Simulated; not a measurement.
# Fe2Sb4, LDA with spin-orbit coupling: a self-consistent calculation at fixed positions

Program: an electronic-structure code (development build), plane waves with its own PAW datasets. The cell matches entry 9012545 of the Crystallography Open Database, at 1.006 times its volume per atom.

## Input

Lengths are in Å, energies in eV and positions fractional. Keys for the starting density, mixing and convergence are left out.

```yaml
crystal:
  lattice:
    - [5.84514642, 0.0, 0.0]
    - [0.0, 6.55143829, 0.0]
    - [0.0, 0.0, 3.2040678]
  atoms:
    - { symbol: Fe, position: [0.0, 0.0, 0.0], spin: 4, spin_axis: [0.0, 0.0, 1.0] }
    - { symbol: Fe, position: [0.5, 0.5, 0.5], spin: 4, spin_axis: [0.0, 0.0, 1.0] }
    - { symbol: Sb, position: [0.1881, 0.3565, 0.0095] }
    - { symbol: Sb, position: [0.8119, 0.6435, 0.0095] }
    - { symbol: Sb, position: [0.3119, 0.8565, 0.5095] }
    - { symbol: Sb, position: [0.6881, 0.1435, 0.5095] }
kpoints:
  mp_grid: { grid: [3, 3, 6], shift: [0.0, 0.0, 0.5] }
magnetization:
  noncollinear: true
  spin_orbit: true
scf:
  occupations: { method: cold, width: 0.0327 }
hamiltonian:
  pseudopotentials: { kind: paw_fr }
  xc: lda
basis:
  ecutwfc: 420
```

## Result

- Free energy: -34193.3596 eV per cell, -5698.8933 eV per atom (its zero depends on the PAW datasets)
- Energy extrapolated to zero smearing: -34193.3596 eV per cell
- Valence electrons: 92
- k-points at the start of the run: 15
- Spin: spinor wavefunctions, with every site's spin moment under 0.01 μB

Electrons near each atom are the smooth valence density's integral over a sphere (radii in Å: Fe 1.40, Sb 1.40). The spheres may overlap, only waves up to 11 Å⁻¹ are summed, and the values aren't ionic charges.

| Atom | Electrons |
|---|---|
| Fe 1 | 15.90 |
| Fe 2 | 15.90 |
| Sb 3 | 13.21 |
| Sb 4 | 13.21 |
| Sb 5 | 13.21 |
| Sb 6 | 13.21 |

Long-wave Fourier components of the smooth valence density, as its integral over the cell times exp(-iG·r), in electrons:

| h k l | d, Å | Re | Im |
|---|---|---|---|
| 1 1 0 | 4.362 | 16.4 | 0.00 |
| 1 -1 0 | 4.362 | 16.4 | 0.00 |
| 0 2 0 | 3.276 | 15.3 | 0.00 |
| 2 0 0 | 2.923 | -2.12 | 0.00 |
| 0 1 1 | 2.878 | 1.21 | 1.28 |
| 0 1 -1 | 2.878 | 1.21 | -1.28 |
| 1 2 0 | 2.858 | 30.5 | 0.00 |
| 1 -2 0 | 2.858 | -30.5 | 0.00 |
| 1 0 1 | 2.810 | 34.9 | -0.75 |
| 1 0 -1 | 2.810 | 34.9 | 0.75 |
| 2 1 0 | 2.669 | -17.6 | 0.00 |
| 2 -1 0 | 2.669 | 17.6 | 0.00 |
| 1 1 1 | 2.582 | -22.4 | 1.34 |
| 1 1 -1 | 2.582 | -22.4 | -1.34 |

This state isn't known to be the ground state.
